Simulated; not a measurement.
# Bi2Zr, LDA: a self-consistent calculation at fixed positions

Program: an electronic-structure code (development build), plane waves with its own PAW datasets. The cell is a known structure type with other elements put in, at an estimated volume. It was generated, and needn't be a real material.

## Input

Lengths are in Å, energies in eV and positions fractional. Keys for the starting density, mixing and convergence are left out.

```yaml
crystal:
  lattice:
    - [4.52952, 0.0, 0.0]
    - [-2.26476, 3.922681, 0.0]
    - [0.0, 0.0, 4.415665]
  atoms:
    - { symbol: Bi, position: [0.3333, 0.6667, 0.5] }
    - { symbol: Bi, position: [0.6666, 0.3333, 0.5] }
    - { symbol: Zr, position: [0.0, 0.0, 0.0] }
kpoints:
  mp_grid: { grid: [5, 5, 4], shift: [0.0, 0.0, 0.0] }
magnetization:
  spin_polarized: false
scf:
  occupations: { method: fermi_dirac, width: 0.032 }
  lower_state_search: "off"
hamiltonian:
  pseudopotentials: { kind: paw }
  xc: lda
basis:
  ecutwfc: 420
```

## Result

- Free energy: -28245.1004 eV per cell, -9415.0335 eV per atom (its zero depends on the PAW datasets)
- Energy extrapolated to zero smearing: -28245.0927 eV per cell
- Valence electrons: 42
- k-points at the start of the run: 27
- Spin: not polarised

Electrons near each atom are the smooth valence density's integral over a sphere (radii in Å: Bi 1.40, Zr 1.40). The spheres may overlap, only waves up to 11 Å⁻¹ are summed, and the values aren't ionic charges.

| Atom | Electrons |
|---|---|
| Bi 1 | 13.27 |
| Bi 2 | 13.27 |
| Zr 3 | 9.87 |

Long-wave Fourier components of the smooth valence density, as its integral over the cell times exp(-iG·r), in electrons:

| h k l | d, Å | Re | Im |
|---|---|---|---|
| 0 0 1 | 4.416 | -13.4 | 0.00 |
| 0 1 0 | 3.923 | -2.43 | 0.00 |
| 1 0 0 | 3.923 | -2.43 | 0.00 |
| 1 -1 0 | 3.923 | -2.43 | 0.00 |
| 0 1 1 | 2.933 | 13.4 | 0.00 |
| 0 1 -1 | 2.933 | 13.4 | 0.00 |
| 1 0 1 | 2.933 | 13.4 | 0.00 |
| 1 0 -1 | 2.933 | 13.4 | 0.00 |
| 1 -1 1 | 2.933 | 13.4 | 0.00 |
| 1 -1 -1 | 2.933 | 13.4 | 0.00 |
| 1 1 0 | 2.265 | 14.9 | 0.00 |
| 1 -2 0 | 2.265 | 14.9 | 0.00 |
| 2 -1 0 | 2.265 | 14.9 | 0.01 |
| 0 0 2 | 2.208 | 14.2 | 0.00 |

This state isn't known to be the ground state.
